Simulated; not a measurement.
# B3N6Li5Ge, a composed functional: a self-consistent calculation at fixed positions

Program: an electronic-structure code (development build), plane waves with its own PAW datasets. The cell is a crystal's, with a point defect. It was generated, and needn't be a real material.

## Input

Lengths are in Å, energies in eV and positions fractional. Keys for the starting density, mixing and convergence are left out.

```yaml
crystal:
  lattice:
    - [-3.285777, 3.288576, 3.281534]
    - [3.292053, -3.292555, 3.291789]
    - [3.280011, 3.286788, -3.285513]
  atoms:
    - { symbol: B, position: [0.995288, 0.496956, 0.495084] }
    - { symbol: B, position: [0.504288, 0.00088, 0.500566] }
    - { symbol: B, position: [0.507377, 0.502427, 0.005272] }
    - { symbol: "N", position: [0.999497, 0.320684, 0.317949] }
    - { symbol: "N", position: [0.317366, 0.995552, 0.31701] }
    - { symbol: "N", position: [0.001074, 0.681753, 0.681704] }
    - { symbol: "N", position: [0.686265, 4.0e-05, 0.684723] }
    - { symbol: "N", position: [0.322302, 0.323171, 0.002366] }
    - { symbol: "N", position: [0.680935, 0.680859, 0.998412] }
    - { symbol: Li, position: [0.997355, 0.998559, 0.001044] }
    - { symbol: Li, position: [0.499517, 0.495722, 0.4983] }
    - { symbol: Li, position: [0.501682, 0.996409, 0.999313] }
    - { symbol: Li, position: [0.000413, 0.000505, 0.499044] }
    - { symbol: Li, position: [0.002594, 0.503054, 0.00175] }
    - { symbol: Ge, position: [0.193234, 0.470342, 0.743018] }
kpoints:
  mp_grid: { grid: [4, 4, 4], shift: [0.5, 0.5, 0.5] }
magnetization:
  spin_polarized: false
scf:
  occupations: { method: fermi_dirac, width: 0.018 }
  lower_state_search: "off"
hamiltonian:
  pseudopotentials: { kind: paw }
  xc: { exchange: { rpw86: 0.49, rpbe: 0.51 }, correlation: lda }
basis:
  ecutwfc: 420
```

## Result

- Free energy: -8231.6711 eV per cell, -548.7781 eV per atom (its zero depends on the PAW datasets)
- Energy extrapolated to zero smearing: -8231.6701 eV per cell
- Valence electrons: 68
- k-points at the start of the run: 32
- Spin: not polarised

Electrons near each atom are the smooth valence density's integral over a sphere (radii in Å: B 1.15, N 1.02, Li 1.40, Ge 1.40). The spheres may overlap, only waves up to 11 Å⁻¹ are summed, and the values aren't ionic charges.

| Atom | Electrons |
|---|---|
| B 1 | 6.48 |
| B 2 | 5.54 |
| B 3 | 6.08 |
| N 4 | 5.38 |
| N 5 | 5.29 |
| N 6 | 5.37 |
| N 7 | 5.27 |
| N 8 | 5.36 |
| N 9 | 5.33 |
| Li 10 | 3.57 |
| Li 11 | 2.77 |
| Li 12 | 2.80 |
| Li 13 | 2.93 |
| Li 14 | 3.06 |
| Ge 15 | 14.46 |

Long-wave Fourier components of the smooth valence density, as its integral over the cell times exp(-iG·r), in electrons:

| h k l | d, Å | Re | Im |
|---|---|---|---|
| 1 -1 0 | 4.652 | -0.24 | 11.5 |
| 0 1 0 | 4.652 | -9.48 | -1.90 |
| 0 1 -1 | 4.652 | 0.03 | 11.5 |
| 1 0 0 | 4.646 | 5.81 | -10.5 |
| 0 0 1 | 4.644 | 1.41 | 11.4 |
| 1 0 -1 | 4.643 | -8.95 | -3.50 |
| 1 -1 1 | 3.288 | -0.83 | -1.91 |
| 1 1 -1 | 3.287 | 18.1 | 4.92 |
| 1 -1 -1 | 3.286 | 19.2 | 1.23 |
| 1 -2 1 | 2.688 | -0.33 | 0.39 |
| 0 2 -1 | 2.687 | -6.10 | -8.53 |
| 1 -2 0 | 2.687 | -9.12 | -8.82 |
| 2 -1 0 | 2.684 | -1.67 | 4.80 |
| 1 1 0 | 2.683 | -13.3 | 7.86 |

This state isn't known to be the ground state.
